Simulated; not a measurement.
# S4Cd3O, PBE: a self-consistent calculation at fixed positions

Program: an electronic-structure code (development build), plane waves with its own PAW datasets. The cell is a known structure type with other elements put in, then strained and with its atoms displaced. It was generated, and needn't be a real material.

## Input

Lengths are in Å, energies in eV and positions fractional. Keys for the starting density, mixing and convergence are left out.

```yaml
crystal:
  lattice:
    - [-3.696695, 3.414357, 3.721939]
    - [3.519734, -3.458096, 3.588717]
    - [3.85565, 3.617051, -3.765678]
  atoms:
    - { symbol: S, position: [0.355306, 0.348975, 0.362292] }
    - { symbol: S, position: [0.637879, 0.993498, 0.003947] }
    - { symbol: S, position: [0.00387, 0.98958, 0.63159] }
    - { symbol: S, position: [0.997425, 0.629095, 0.00385] }
    - { symbol: Cd, position: [0.00201, 0.516128, 0.505868] }
    - { symbol: Cd, position: [0.508693, 0.006052, 0.512391] }
    - { symbol: Cd, position: [0.508875, 0.48653, 0.994247] }
    - { symbol: O, position: [0.002781, 0.010697, 0.006322] }
kpoints:
  mp_grid: { grid: [4, 4, 4], shift: [0.5, 0.0, 0.5] }
magnetization:
  spin_polarized: false
scf:
  occupations: { method: fermi_dirac, width: 0.041 }
  lower_state_search: "off"
hamiltonian:
  pseudopotentials: { kind: paw }
  xc: pbe
basis:
  ecutwfc: 420
```

## Result

- Free energy: -28934.0658 eV per cell, -3616.7582 eV per atom (its zero depends on the PAW datasets)
- Energy extrapolated to zero smearing: -28934.0516 eV per cell
- Valence electrons: 90
- k-points at the start of the run: 32
- Spin: not polarised

Electrons near each atom are the smooth valence density's integral over a sphere (radii in Å: S 1.32, Cd 1.40, O 0.95). The spheres may overlap, only waves up to 11 Å⁻¹ are summed, and the values aren't ionic charges.

| Atom | Electrons |
|---|---|
| S 1 | 4.97 |
| S 2 | 4.96 |
| S 3 | 5.00 |
| S 4 | 4.96 |
| Cd 5 | 18.44 |
| Cd 6 | 18.45 |
| Cd 7 | 18.44 |
| O 8 | 5.27 |

Long-wave Fourier components of the smooth valence density, as its integral over the cell times exp(-iG·r), in electrons:

| h k l | d, Å | Re | Im |
|---|---|---|---|
| 1 0 -1 | 5.314 | -8.84 | 2.19 |
| 0 0 1 | 5.198 | -8.63 | 2.05 |
| 0 1 -1 | 5.091 | -8.79 | -2.41 |
| 0 1 0 | 5.066 | -8.24 | -0.62 |
| 1 0 0 | 5.037 | -8.22 | 1.42 |
| 1 -1 0 | 4.976 | -8.57 | -3.69 |
| 1 -1 -1 | 3.682 | 40.4 | 1.04 |
| 1 1 -1 | 3.652 | 40.8 | -2.35 |
| 1 -1 1 | 3.513 | 40.2 | -1.63 |
| 1 0 -2 | 3.080 | -10.3 | 8.19 |
| 1 1 -2 | 3.048 | -10.8 | 5.61 |
| 0 1 -2 | 2.985 | -10.7 | 8.05 |
| 2 0 -1 | 2.979 | -10.3 | -7.91 |
| 2 -1 -1 | 2.975 | -10.4 | -1.27 |

This state isn't known to be the ground state.
